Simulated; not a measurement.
# LuSn3, r2SCAN: a self-consistent calculation at fixed positions

Program: an electronic-structure code (development build), plane waves with its own PAW datasets. The cell is a known structure type with other elements put in, then strained and with its atoms displaced. It was generated, and needn't be a real material.

## Input

Lengths are in Å, energies in eV and positions fractional. Keys for the starting density, mixing and convergence are left out.

```yaml
crystal:
  lattice:
    - [4.671794, -0.035929, 0.008232]
    - [-0.035929, 4.675006, -0.217768]
    - [0.008232, -0.217768, 4.452033]
  atoms:
    - { symbol: Lu, position: [0.993743, 0.990847, 0.905698] }
    - { symbol: Sn, position: [0.978909, 0.497971, 0.529362] }
    - { symbol: Sn, position: [0.444755, 0.966634, 0.465018] }
    - { symbol: Sn, position: [0.493246, 0.555657, 0.081319] }
kpoints:
  mp_grid: { grid: [4, 4, 4], shift: [0.5, 0.5, 0.5] }
magnetization:
  spin_polarized: false
scf:
  occupations: { method: fermi_dirac }
  lower_state_search: "off"
hamiltonian:
  pseudopotentials: { kind: paw }
  xc: r2scan
basis:
  ecutwfc: 500
```

## Result

- Free energy: -32859.0206 eV per cell, -8214.7552 eV per atom (its zero depends on the PAW datasets)
- Energy extrapolated to zero smearing: -32858.9925 eV per cell
- Valence electrons: 67
- k-points at the start of the run: 32
- Spin: not polarised

Electrons near each atom are the smooth valence density's integral over a sphere (radii in Å: Lu 1.40, Sn 1.40). The spheres may overlap, only waves up to 11 Å⁻¹ are summed, and the values aren't ionic charges.

| Atom | Electrons |
|---|---|
| Lu 1 | 22.95 |
| Sn 2 | 12.37 |
| Sn 3 | 12.49 |
| Sn 4 | 12.44 |

Long-wave Fourier components of the smooth valence density, as the integral over the cell of the density times exp(-iG·r), in electrons:

| h k l | d, Å | Re | Im |
|---|---|---|---|
| 1 0 0 | 4.671 | 10.5 | -1.93 |
| 0 1 0 | 4.658 | 10.3 | 7.06 |
| 0 0 1 | 4.437 | 5.41 | 5.99 |
| 0 1 -1 | 3.377 | 6.65 | -8.96 |
| 1 -1 0 | 3.324 | 8.72 | 0.72 |
| 1 1 0 | 3.274 | 10.1 | -6.83 |
| 1 0 1 | 3.221 | 5.27 | 19.6 |
| 1 0 -1 | 3.213 | 8.08 | -15.6 |
| 0 1 1 | 3.070 | 8.85 | 12.0 |
| 1 -1 1 | 2.754 | 35.8 | 10.1 |
| 1 1 -1 | 2.720 | 35.6 | -1.30 |
| 1 -1 -1 | 2.575 | 30.7 | -1.86 |
| 1 1 1 | 2.556 | 28.6 | 9.34 |
| 2 0 0 | 2.336 | 31.7 | 7.37 |

This state isn't known to be the ground state.
